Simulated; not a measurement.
# Si4P2Hg10, PBEsol: a self-consistent calculation at fixed positions

Program: an electronic-structure code (development build), plane waves with its own PAW datasets. The cell is a known structure type with other elements put in, then strained and with its atoms displaced. It was generated, and needn't be a real material.

## Input

Lengths are in Å, energies in eV and positions fractional. Keys for the starting density, mixing and convergence are left out.

```yaml
crystal:
  lattice:
    - [-5.8e-05, 7.132456, 0.000258]
    - [7.129501, -5.8e-05, -0.000727]
    - [3.565406, 3.565956, -6.720374]
  atoms:
    - { symbol: Si, position: [0.883897, 0.38534, 0.015535] }
    - { symbol: Si, position: [0.368043, 0.156735, 0.981739] }
    - { symbol: Si, position: [0.146268, 0.668902, 0.943957] }
    - { symbol: Si, position: [0.590676, 0.876305, 0.997781] }
    - { symbol: P, position: [0.293739, 0.188471, 0.504968] }
    - { symbol: P, position: [0.764498, 0.803111, 0.456051] }
    - { symbol: Hg, position: [0.054447, 0.992206, 0.000465] }
    - { symbol: Hg, position: [0.51817, 0.501052, 0.950011] }
    - { symbol: Hg, position: [0.778321, 0.289485, 0.722802] }
    - { symbol: Hg, position: [0.30516, 0.447283, 0.687503] }
    - { symbol: Hg, position: [0.487962, 0.980738, 0.737683] }
    - { symbol: Hg, position: [0.933976, 0.796601, 0.734478] }
    - { symbol: Hg, position: [0.66491, 0.538649, 0.31456] }
    - { symbol: Hg, position: [0.166231, 0.644884, 0.223428] }
    - { symbol: Hg, position: [0.998052, 0.170319, 0.277212] }
    - { symbol: Hg, position: [0.492351, 0.0331, 0.243401] }
kpoints:
  mp_grid: { grid: [3, 3, 3], shift: [0.0, 0.0, 0.5] }
magnetization:
  spin_polarized: false
scf:
  occupations: { method: fermi_dirac, width: 0.0111 }
  lower_state_search: "off"
hamiltonian:
  pseudopotentials: { kind: paw }
  xc: pbesol
basis:
  ecutwfc: 420
```

## Result

- Free energy: -140637.4297 eV per cell, -8789.8394 eV per atom (its zero depends on the PAW datasets)
- Energy extrapolated to zero smearing: -140637.4282 eV per cell
- Valence electrons: 226
- k-points at the start of the run: 14
- Spin: not polarised

Electrons near each atom are the smooth valence density's integral over a sphere (radii in Å: Si 1.40, P 1.39, Hg 1.40). The spheres may overlap, only waves up to 11 Å⁻¹ are summed, and the values aren't ionic charges.

| Atom | Electrons |
|---|---|
| Si 1 | 3.15 |
| Si 2 | 3.60 |
| Si 3 | 3.48 |
| Si 4 | 3.37 |
| P 5 | 4.05 |
| P 6 | 4.12 |
| Hg 7 | 18.79 |
| Hg 8 | 18.68 |
| Hg 9 | 18.60 |
| Hg 10 | 18.59 |
| Hg 11 | 18.78 |
| Hg 12 | 18.60 |
| Hg 13 | 18.54 |
| Hg 14 | 18.71 |
| Hg 15 | 18.66 |
| Hg 16 | 18.64 |

Long-wave Fourier components of the smooth valence density, as its integral over the cell times exp(-iG·r), in electrons:

| h k l | d, Å | Re | Im |
|---|---|---|---|
| 0 0 1 | 6.720 | 19.6 | 5.89 |
| 1 0 0 | 6.301 | -6.56 | 1.12 |
| 1 0 1 | 6.300 | -4.58 | -20.3 |
| 0 1 1 | 6.299 | 10.1 | 5.39 |
| 0 1 0 | 6.298 | 2.15 | -3.48 |
| 1 -1 0 | 5.042 | 8.05 | -9.04 |
| 1 1 1 | 5.042 | -3.24 | -2.65 |
| 1 -1 -1 | 4.034 | 7.19 | -12.4 |
| 1 1 2 | 4.033 | 50.8 | -5.15 |
| 1 1 0 | 4.033 | 20.8 | 4.10 |
| 1 -1 1 | 4.033 | 13.8 | -2.82 |
| 1 0 -1 | 3.794 | 9.12 | -0.68 |
| 0 1 2 | 3.794 | -5.40 | -3.21 |
| 1 0 2 | 3.794 | -16.2 | -16.6 |

This state isn't known to be the ground state.
